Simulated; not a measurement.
# Na2, BLYP: a self-consistent calculation at fixed positions

Program: an electronic-structure code (development build), plane waves with its own PAW datasets. The cell is a known structure type with other elements put in, then strained and with its atoms displaced. It was generated, and needn't be a real material.

## Input

Lengths are in Å, energies in eV and positions fractional. Keys for the starting density, mixing and convergence are left out.

```yaml
crystal:
  lattice:
    - [1.580323, 2.812323, -0.008035]
    - [-1.547033, 2.793104, 0.002158]
    - [-0.015941, -0.005307, 4.96199]
  atoms:
    - { symbol: Na, position: [0.323859, 0.400686, 0.260923] }
    - { symbol: Na, position: [0.721776, 0.509186, 0.694792] }
kpoints:
  mp_grid: { grid: [7, 7, 4], shift: [0.0, 0.5, 0.5] }
magnetization:
  spin_polarized: false
scf:
  occupations: { method: fermi_dirac, width: 0.1284 }
  lower_state_search: "off"
hamiltonian:
  pseudopotentials: { kind: paw }
  xc: blyp
basis:
  ecutwfc: 420
```

## Result

- Free energy: -2977.8638 eV per cell, -1488.9319 eV per atom (its zero depends on the PAW datasets)
- Energy extrapolated to zero smearing: -2977.8419 eV per cell
- Valence electrons: 18
- k-points at the start of the run: 98
- Spin: not polarised

Electrons near each atom are the smooth valence density's integral over a sphere (radii in Å: Na 1.40). The spheres may overlap, only waves up to 11 Å⁻¹ are summed, and the values aren't ionic charges.

| Atom | Electrons |
|---|---|
| Na 1 | 8.43 |
| Na 2 | 8.43 |

Long-wave Fourier components of the smooth valence density, as its integral over the cell times exp(-iG·r), in electrons:

| h k l | d, Å | Re | Im |
|---|---|---|---|
| 0 0 1 | 4.962 | -3.20 | -0.45 |
| 1 1 0 | 2.803 | -0.25 | -0.04 |
| 1 0 0 | 2.745 | -3.97 | 0.57 |
| 0 1 0 | 2.717 | -11.5 | -3.33 |
| 0 0 2 | 2.481 | -10.7 | -3.05 |
| 1 1 -1 | 2.442 | -11.7 | -0.01 |
| 1 1 1 | 2.438 | 11.4 | 3.26 |
| 1 0 -1 | 2.409 | 11.4 | -3.31 |
| 1 0 1 | 2.395 | -10.3 | 0.04 |
| 0 1 1 | 2.388 | -1.45 | -0.65 |
| 0 1 -1 | 2.378 | 6.12 | 0.89 |
| 1 1 -2 | 1.859 | 4.19 | -0.58 |
| 1 1 2 | 1.856 | -3.52 | -1.56 |
| 1 0 -2 | 1.847 | -0.86 | 0.38 |

This state isn't known to be the ground state.
